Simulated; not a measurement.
# EuNi2P2, PBE +U: a self-consistent calculation at fixed positions

Program: an electronic-structure code (development build), plane waves with its own PAW datasets. The cell is a slab in vacuum. It was generated, and needn't be a real material.

## Input

Lengths are in Å, energies in eV and positions fractional. Keys for the starting density, mixing and convergence are left out.

```yaml
crystal:
  lattice:
    - [3.787126, 0.0, 0.0]
    - [0.036718, 3.741193, 0.0]
    - [0.0, 0.0, 15.510501]
  atoms:
    - { symbol: Eu, position: [0.406604, 0.458487, 0.300581], spin: 7, spin_axis: [0.0, 0.0, 1.0] }
    - { symbol: Ni, position: [0.910239, 0.425566, 0.12982], spin: -2, spin_axis: [0.0, 0.0, 1.0] }
    - { symbol: Ni, position: [0.350941, 0.964849, 0.135907], spin: 2, spin_axis: [0.0, 0.0, 1.0] }
    - { symbol: P, position: [0.418666, 0.462977, 0.049061] }
    - { symbol: P, position: [0.924778, 0.91566, 0.218169] }
kpoints:
  mp_grid: { grid: [5, 5, 1], shift: [0.0, 0.0, 0.0] }
magnetization:
  noncollinear: true
  spin_orbit: false
scf:
  occupations: { method: fermi_dirac, width: 0.0104 }
hamiltonian:
  pseudopotentials: { kind: paw }
  xc: pbe
  hubbard:
    projectors: all-electron-ortho-atomic
    sites:
      - { species: Eu, l: f, u_eff: 4.85 }
      - { species: Ni, l: d, u_eff: 3.67 }
basis:
  ecutwfc: 420
```

## Result

- Free energy: -21955.1269 eV per cell, -4391.0254 eV per atom (its zero depends on the PAW datasets)
- Energy extrapolated to zero smearing: -21955.1263 eV per cell
- Valence electrons: 63
- k-points at the start of the run: 25
- Spin: spinor wavefunctions
- Total spin moment of the cell: about (0.0, 0.0, 7.6) μB

Electrons near each atom are the smooth valence density's integral over a sphere (radii in Å: Eu 1.40, Ni 1.38, P 1.39). The spheres may overlap, only waves up to 11 Å⁻¹ are summed, and the values aren't ionic charges. The spin moments are the program's own, under a smooth weight round each atom that overlaps its neighbours', so an atom can show some of a neighbour's spin and they needn't add up to the total.

| Atom | Electrons | Spin moment (x, y, z), μB |
|---|---|---|
| Eu 1 | 14.95 | 0.00, 0.00, 6.57 |
| Ni 2 | 18.06 | 0.00, 0.00, 0.12 |
| Ni 3 | 18.15 | 0.00, 0.00, 0.06 |
| P 4 | 4.46 | 0.00, 0.00, 0.03 |
| P 5 | 4.99 | 0.00, 0.00, 0.03 |

Eigenvalues of the Hubbard occupation matrices (spin and orbital together):

- Eu 1 4f: 0.00 0.00 0.00 0.00 0.00 0.00 0.00 0.98 0.99 0.99 0.99 0.99 0.99 0.99
- Ni 2 3d: 0.85 0.85 0.86 0.89 0.89 0.89 0.92 0.92 0.93 0.93
- Ni 3 3d: 0.84 0.85 0.87 0.89 0.89 0.91 0.92 0.92 0.92 0.93

Long-wave Fourier components of the smooth valence density, as the integral over the cell of the density times exp(-iG·r), in electrons:

| h k l | d, Å | Re | Im |
|---|---|---|---|
| 0 0 1 | 15.511 | 24.3 | -48.2 |
| 0 0 2 | 7.755 | -16.2 | -29.3 |
| 0 0 3 | 5.170 | -14.9 | -11.1 |
| 0 0 4 | 3.878 | -23.1 | -6.02 |
| 1 0 0 | 3.787 | -5.68 | -10.5 |
| 0 1 0 | 3.741 | -10.0 | -5.65 |
| 1 0 1 | 3.679 | -4.31 | 3.50 |
| 1 0 -1 | 3.679 | 12.6 | -6.32 |
| 0 1 1 | 3.637 | -2.10 | 5.86 |
| 0 1 -1 | 3.637 | 6.07 | -9.50 |
| 1 0 2 | 3.403 | 3.75 | -4.52 |
| 1 0 -2 | 3.403 | 4.85 | 12.8 |
| 0 1 2 | 3.370 | 2.18 | -5.97 |
| 0 1 -2 | 3.370 | 5.35 | 7.45 |

This state isn't known to be the ground state.
